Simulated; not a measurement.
# Mn4Cs4S8, PBE: a self-consistent calculation at fixed positions

Program: an electronic-structure code (development build), plane waves with its own PAW datasets. The cell is a known structure type with other elements put in, at an estimated volume. It was generated, and needn't be a real material.

## Input

Lengths are in Å, energies in eV and positions fractional. Keys for the starting density, mixing and convergence are left out.

```yaml
crystal:
  lattice:
    - [3.69788613, 6.00338684, 0.0]
    - [3.69788613, -6.00338684, 0.0]
    - [4.17201162, 0.0, -10.32609128]
  atoms:
    - { symbol: Mn, position: [0.0, 0.0, 0.375] }
    - { symbol: Mn, position: [0.0, 0.0, 0.875] }
    - { symbol: Mn, position: [0.0, 0.0, 0.125] }
    - { symbol: Mn, position: [0.0, 0.0, 0.625] }
    - { symbol: Cs, position: [0.355, 0.645, 0.375] }
    - { symbol: Cs, position: [0.355, 0.645, 0.875] }
    - { symbol: Cs, position: [0.645, 0.355, 0.125] }
    - { symbol: Cs, position: [0.645, 0.355, 0.625] }
    - { symbol: S, position: [0.312, 0.106, 0.45] }
    - { symbol: S, position: [0.312, 0.106, 0.95] }
    - { symbol: S, position: [0.894, 0.688, 0.3] }
    - { symbol: S, position: [0.894, 0.688, 0.8] }
    - { symbol: S, position: [0.688, 0.894, 0.05] }
    - { symbol: S, position: [0.688, 0.894, 0.55] }
    - { symbol: S, position: [0.106, 0.312, 0.2] }
    - { symbol: S, position: [0.106, 0.312, 0.7] }
kpoints:
  mp_grid: { grid: [3, 3, 2], shift: [0.5, 0.5, 0.0] }
magnetization:
  spin_polarized: false
scf:
  occupations: { method: fermi_dirac, width: 0.0204 }
hamiltonian:
  pseudopotentials: { kind: paw }
  xc: pbe
basis:
  ecutwfc: 420
```

## Result

- Free energy: -45505.0478 eV per cell, -2844.0655 eV per atom (its zero depends on the PAW datasets)
- Energy extrapolated to zero smearing: -45505.0180 eV per cell
- Valence electrons: 144
- k-points at the start of the run: 8
- Spin: not polarised

Electrons near each atom are the smooth valence density's integral over a sphere (radii in Å: Mn 1.40, Cs 1.40, S 1.32). The spheres may overlap, only waves up to 11 Å⁻¹ are summed, and the values aren't ionic charges.

| Atom | Electrons |
|---|---|
| Mn 1 | 14.50 |
| Mn 2 | 14.50 |
| Mn 3 | 14.50 |
| Mn 4 | 14.50 |
| Cs 5 | 6.70 |
| Cs 6 | 6.70 |
| Cs 7 | 6.70 |
| Cs 8 | 6.70 |
| S 9 | 5.25 |
| S 10 | 5.25 |
| S 11 | 5.25 |
| S 12 | 5.25 |
| S 13 | 5.25 |
| S 14 | 5.25 |
| S 15 | 5.25 |
| S 16 | 5.25 |

Long-wave Fourier components of the smooth valence density, as its integral over the cell times exp(-iG·r), in electrons:

| h k l | d, Å | Re | Im |
|---|---|---|---|
| 1 -1 0 | 6.003 | 58.1 | 0.00 |
| 0 1 0 | 5.955 | 45.7 | 0.00 |
| 1 0 0 | 5.955 | 45.7 | 0.00 |
| 0 1 2 | 4.737 | -4.12 | 0.00 |
| 1 0 2 | 4.737 | 4.12 | 0.00 |
| 1 -1 2 | 3.914 | -0.78 | 0.00 |
| 1 -1 -2 | 3.914 | 0.78 | 0.00 |
| 1 -2 0 | 3.457 | 56.2 | 0.00 |
| 2 -1 0 | 3.457 | 56.2 | 0.00 |
| 1 1 0 | 3.429 | 37.5 | 0.00 |
| 0 1 -2 | 3.393 | 26.1 | 0.00 |
| 1 0 -2 | 3.393 | -26.1 | 0.00 |
| 1 -2 -2 | 3.162 | 8.13 | 0.00 |
| 2 -1 2 | 3.162 | -8.13 | 0.00 |

This state isn't known to be the ground state.
